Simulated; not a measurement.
# Co2Sb2, r2SCAN +U with spin-orbit coupling: a self-consistent calculation at fixed positions

Program: an electronic-structure code (development build), plane waves with its own PAW datasets. The cell is strained, with displaced atoms. It was generated, and needn't be a real material.

## Input

Lengths are in Å, energies in eV and positions fractional. Keys for the starting density, mixing and convergence are left out.

```yaml
crystal:
  lattice:
    - [1.809273, 3.243462, 0.06275]
    - [-1.905397, 3.298959, 0.106607]
    - [-0.058854, 0.131214, 5.18158]
  atoms:
    - { symbol: Co, position: [0.991589, 0.999127, 0.001176], spin: 3, spin_axis: [-0.6093, 0.21643, 0.76283] }
    - { symbol: Co, position: [0.972302, 0.004595, 0.507564], spin: 3, spin_axis: [-0.6093, 0.21643, 0.76283] }
    - { symbol: Sb, position: [0.343884, 0.323023, 0.25958] }
    - { symbol: Sb, position: [0.672253, 0.673086, 0.74564] }
kpoints:
  mp_grid: { grid: [6, 6, 4], shift: [0.5, 0.5, 0.5] }
magnetization:
  noncollinear: true
  spin_orbit: true
scf:
  occupations: { method: fermi_dirac }
hamiltonian:
  pseudopotentials: { kind: paw_fr }
  xc: r2scan
  hubbard:
    projectors: all-electron-ortho-atomic
    sites: [{ species: Co, l: d, u: 5.62, j: 0.98 }]
basis:
  ecutwfc: 500
```

## Result

- Free energy: -23232.1653 eV per cell, -5808.0413 eV per atom (its zero depends on the PAW datasets)
- Energy extrapolated to zero smearing: -23232.1468 eV per cell
- Valence electrons: 64
- k-points at the start of the run: 144
- Spin: spinor wavefunctions
- Total spin moment of the cell: about (-1.6, 0.6, 2.0) μB

Electrons near each atom are the smooth valence density's integral over a sphere (radii in Å: Co 1.39, Sb 1.40). The spheres may overlap, only waves up to 11 Å⁻¹ are summed, and the values aren't ionic charges. The spin moments are the program's own, under a smooth weight round each atom that overlaps its neighbours', so an atom can show some of a neighbour's spin and they needn't add up to the total.

| Atom | Electrons | Spin moment (x, y, z), μB |
|---|---|---|
| Co 1 | 17.10 | -0.89, 0.32, 1.11 |
| Co 2 | 17.23 | -0.94, 0.33, 1.18 |
| Sb 3 | 13.48 | 0.07, -0.03, -0.08 |
| Sb 4 | 13.52 | 0.07, -0.03, -0.08 |

Eigenvalues of the Hubbard occupation matrices (spin and orbital together):

- Co 1 3d: 0.13 0.18 0.93 0.93 0.94 0.96 0.96 0.96 0.97 0.97
- Co 2 3d: 0.09 0.21 0.84 0.89 0.94 0.96 0.96 0.97 0.97 0.98

Long-wave Fourier components of the smooth valence density, as the integral over the cell of the density times exp(-iG·r), in electrons:

| h k l | d, Å | Re | Im |
|---|---|---|---|
| 0 0 1 | 5.176 | -1.02 | 0.63 |
| 0 1 0 | 3.269 | 17.7 | -0.41 |
| 1 1 0 | 3.267 | 16.1 | 3.09 |
| 1 0 0 | 3.189 | 16.3 | 3.45 |
| 1 1 1 | 2.828 | 14.7 | -1.38 |
| 0 1 1 | 2.821 | -14.6 | 0.98 |
| 1 0 1 | 2.722 | -13.5 | -0.07 |
| 0 1 -1 | 2.709 | 14.8 | 0.35 |
| 1 0 -1 | 2.708 | 14.5 | -2.41 |
| 1 1 -1 | 2.701 | -13.1 | -1.23 |
| 0 0 2 | 2.588 | 7.73 | -0.77 |
| 1 1 2 | 2.080 | 25.4 | 0.56 |
| 0 1 2 | 2.075 | 26.2 | -1.45 |
| 1 0 2 | 2.015 | 26.2 | 0.56 |

This state isn't known to be the ground state.
